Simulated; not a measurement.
# Tb2Al, a composed functional: a self-consistent calculation at fixed positions

Program: an electronic-structure code (development build), plane waves with its own PAW datasets. The cell is a known structure type with other elements put in, at an estimated volume. It was generated, and needn't be a real material.

## Input

Lengths are in Å, energies in eV and positions fractional. Keys for the starting density, mixing and convergence are left out.

```yaml
crystal:
  lattice:
    - [0.0, 3.676031, 0.0]
    - [3.676031, 0.0, 0.0]
    - [1.838016, 1.838016, -6.050686]
  atoms:
    - { symbol: Tb, position: [0.3446, 0.3446, 0.3108] }
    - { symbol: Tb, position: [0.6554, 0.6554, 0.6892] }
    - { symbol: Al, position: [0.0, 0.0, 0.0] }
kpoints:
  mp_grid: { grid: [5, 5, 3], shift: [0.0, 0.0, 0.5] }
magnetization:
  spin_polarized: false
scf:
  occupations: { method: gaussian, width: 0.2108 }
  lower_state_search: "off"
hamiltonian:
  pseudopotentials: { kind: paw }
  xc: { exchange: slater, correlation: pbe }
basis:
  ecutwfc: 420
```

## Result

- Free energy: -19808.1844 eV per cell, -6602.7281 eV per atom (its zero depends on the PAW datasets)
- Energy extrapolated to zero smearing: -19807.5433 eV per cell
- Valence electrons: 41
- k-points at the start of the run: 24
- Spin: not polarised

Electrons near each atom are the smooth valence density's integral over a sphere (radii in Å: Tb 1.40, Al 1.40). The spheres may overlap, only waves up to 11 Å⁻¹ are summed, and the values aren't ionic charges.

| Atom | Electrons |
|---|---|
| Tb 1 | 16.86 |
| Tb 2 | 16.86 |
| Al 3 | 1.87 |

Long-wave Fourier components of the smooth valence density, as its integral over the cell times exp(-iG·r), in electrons:

| h k l | d, Å | Re | Im |
|---|---|---|---|
| 0 0 1 | 6.051 | -10.2 | 0.00 |
| 0 1 0 | 3.517 | -13.6 | 0.00 |
| 0 1 1 | 3.517 | -13.6 | 0.00 |
| 1 0 0 | 3.517 | -13.6 | 0.00 |
| 1 0 1 | 3.517 | -13.6 | 0.00 |
| 0 0 2 | 3.025 | -16.5 | 0.00 |
| 0 1 2 | 2.717 | 21.1 | 0.00 |
| 0 1 -1 | 2.717 | 21.1 | 0.00 |
| 1 0 2 | 2.717 | 21.1 | 0.00 |
| 1 0 -1 | 2.717 | 21.1 | 0.00 |
| 1 1 1 | 2.599 | 20.8 | 0.00 |
| 1 -1 0 | 2.599 | 20.8 | 0.00 |
| 1 1 0 | 2.388 | -7.14 | 0.00 |
| 1 -1 1 | 2.388 | -7.13 | 0.00 |

This state isn't known to be the ground state.
